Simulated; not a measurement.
# Ni2Ag2O4, r2SCAN +U: a self-consistent calculation at fixed positions

Program: an electronic-structure code (development build), plane waves with its own PAW datasets. The cell matches entry 1509486 of the Crystallography Open Database, at 1.006 times its volume per atom.

## Input

Lengths are in Å, energies in eV and positions fractional. Keys for the starting density, mixing and convergence are left out.

```yaml
crystal:
  lattice:
    - [1.47216821, -0.84995048, 12.26889655]
    - [-1.47216821, 0.8499605, 6.13444827]
    - [1.47216821, 2.54987147, 0.0]
  atoms:
    - { symbol: Ni, position: [0.0, 0.5, 0.5] }
    - { symbol: Ni, position: [0.5, 0.5, 0.0] }
    - { symbol: Ag, position: [0.0, 0.0, 0.0] }
    - { symbol: Ag, position: [0.5, 0.0, 0.5] }
    - { symbol: O, position: [0.1155, 0.1155, 0.0] }
    - { symbol: O, position: [0.6155, 0.1155, 0.5] }
    - { symbol: O, position: [0.3845, 0.8845, 0.5] }
    - { symbol: O, position: [0.8845, 0.8845, 0.0] }
kpoints:
  mp_grid: { grid: [4, 7, 6], shift: [0.5, 0.5, 0.5] }
magnetization:
  spin_polarized: true
scf:
  occupations: { method: fermi_dirac, width: 0.0344 }
hamiltonian:
  pseudopotentials: { kind: paw }
  xc: r2scan
  hubbard:
    projectors: all-electron-ortho-atomic
    sites: [{ species: Ni, l: d, u_eff: 2.79 }]
total_charge: 1
basis:
  ecutwfc: 500
```

## Result

- Free energy: -29178.5970 eV per cell, -3647.3246 eV per atom (its zero depends on the PAW datasets)
- Energy extrapolated to zero smearing: -29178.5927 eV per cell
- Valence electrons: 97
- k-points at the start of the run: 42
- Spin: collinear
- Total spin moment of the cell: about 1.0 μB

Electrons near each atom are the smooth valence density's integral over a sphere (radii in Å: Ni 1.38, Ag 1.40, O 0.95). The spheres may overlap, only waves up to 11 Å⁻¹ are summed, and the values aren't ionic charges. The spin moments are the program's own, from other spheres that don't overlap.

| Atom | Electrons | Spin moment, μB |
|---|---|---|
| Ni 1 | 18.27 | 1.05 |
| Ni 2 | 18.27 | 1.05 |
| Ag 3 | 17.93 | -0.12 |
| Ag 4 | 17.93 | -0.12 |
| O 5 | 5.61 | -0.23 |
| O 6 | 5.61 | -0.23 |
| O 7 | 5.61 | -0.23 |
| O 8 | 5.61 | -0.23 |

Long-wave Fourier components of the smooth valence density, as its integral over the cell times exp(-iG·r), in electrons:

| h k l | d, Å | Re | Im |
|---|---|---|---|
| 2 1 0 | 6.134 | -11.8 | 0.00 |
| 4 2 0 | 3.067 | 46.4 | 0.00 |
| 1 0 -1 | 2.526 | 8.90 | 0.00 |
| 1 0 1 | 2.526 | 8.90 | 0.00 |
| 0 1 0 | 2.526 | 8.90 | 0.00 |
| 1 1 1 | 2.457 | 47.1 | 0.00 |
| 1 1 -1 | 2.457 | 47.1 | 0.00 |
| 2 0 0 | 2.457 | 47.1 | 0.00 |
| 2 2 0 | 2.230 | 28.6 | 0.00 |
| 3 1 1 | 2.230 | 28.6 | 0.00 |
| 3 1 -1 | 2.230 | 28.6 | 0.00 |
| 3 2 1 | 2.096 | -14.9 | 0.00 |
| 3 2 -1 | 2.096 | -14.9 | 0.00 |
| 4 1 0 | 2.096 | -14.9 | 0.00 |

This state isn't known to be the ground state.
